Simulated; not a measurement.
# HgO2K2, LDA with spin-orbit coupling: a self-consistent calculation at fixed positions

Program: an electronic-structure code (development build), plane waves with its own PAW datasets. The cell is strained, with displaced atoms. It was generated, and needn't be a real material.

## Input

Lengths are in Å, energies in eV and positions fractional. Keys for the starting density, mixing and convergence are left out.

```yaml
crystal:
  lattice:
    - [0.134569, 4.025276, -0.022023]
    - [3.937499, 0.134569, 0.056105]
    - [1.936033, 2.119176, -6.965808]
  atoms:
    - { symbol: Hg, position: [0.972367, 0.989478, 0.028112] }
    - { symbol: O, position: [0.185989, 0.16539, 0.721616] }
    - { symbol: O, position: [0.867509, 0.822626, 0.275621] }
    - { symbol: K, position: [0.383893, 0.402426, 0.313726] }
    - { symbol: K, position: [0.717502, 0.706892, 0.645899] }
kpoints:
  mp_grid: { grid: [5, 5, 3], shift: [0.5, 0.0, 0.5] }
magnetization:
  noncollinear: true
  spin_orbit: true
scf:
  occupations: { method: fermi_dirac }
hamiltonian:
  pseudopotentials: { kind: paw_fr }
  xc: lda
basis:
  ecutwfc: 420
```

## Result

- Free energy: -17663.8637 eV per cell, -3532.7727 eV per atom (its zero depends on the PAW datasets)
- Energy extrapolated to zero smearing: -17663.8637 eV per cell
- Valence electrons: 50
- k-points at the start of the run: 38
- Spin: spinor wavefunctions, with every site's spin moment under 0.01 μB

Electrons near each atom are the smooth valence density's integral over a sphere (radii in Å: Hg 1.40, O 0.95, K 1.40). The spheres may overlap, only waves up to 11 Å⁻¹ are summed, and the values aren't ionic charges.

| Atom | Electrons |
|---|---|
| Hg 1 | 19.16 |
| O 2 | 5.46 |
| O 3 | 5.78 |
| K 4 | 7.89 |
| K 5 | 7.86 |

Long-wave Fourier components of the smooth valence density, as the integral over the cell of the density times exp(-iG·r), in electrons:

| h k l | d, Å | Re | Im |
|---|---|---|---|
| 0 0 1 | 6.980 | 7.96 | -4.04 |
| 1 0 1 | 3.874 | 16.4 | -0.08 |
| 1 0 0 | 3.849 | 14.2 | 3.53 |
| 0 1 0 | 3.812 | 12.9 | 3.49 |
| 0 1 1 | 3.754 | 17.6 | -0.17 |
| 0 0 2 | 3.490 | -1.93 | -6.38 |
| 1 0 2 | 3.060 | 15.5 | -1.81 |
| 0 1 -1 | 3.046 | 12.7 | -1.89 |
| 1 0 -1 | 3.023 | 12.7 | 1.37 |
| 0 1 2 | 2.960 | 15.1 | -4.72 |
| 1 1 1 | 2.910 | 28.6 | -5.19 |
| 1 -1 0 | 2.719 | 28.4 | -0.24 |
| 1 1 0 | 2.698 | 3.88 | 5.62 |
| 1 1 2 | 2.674 | 7.56 | 0.60 |

This state isn't known to be the ground state.
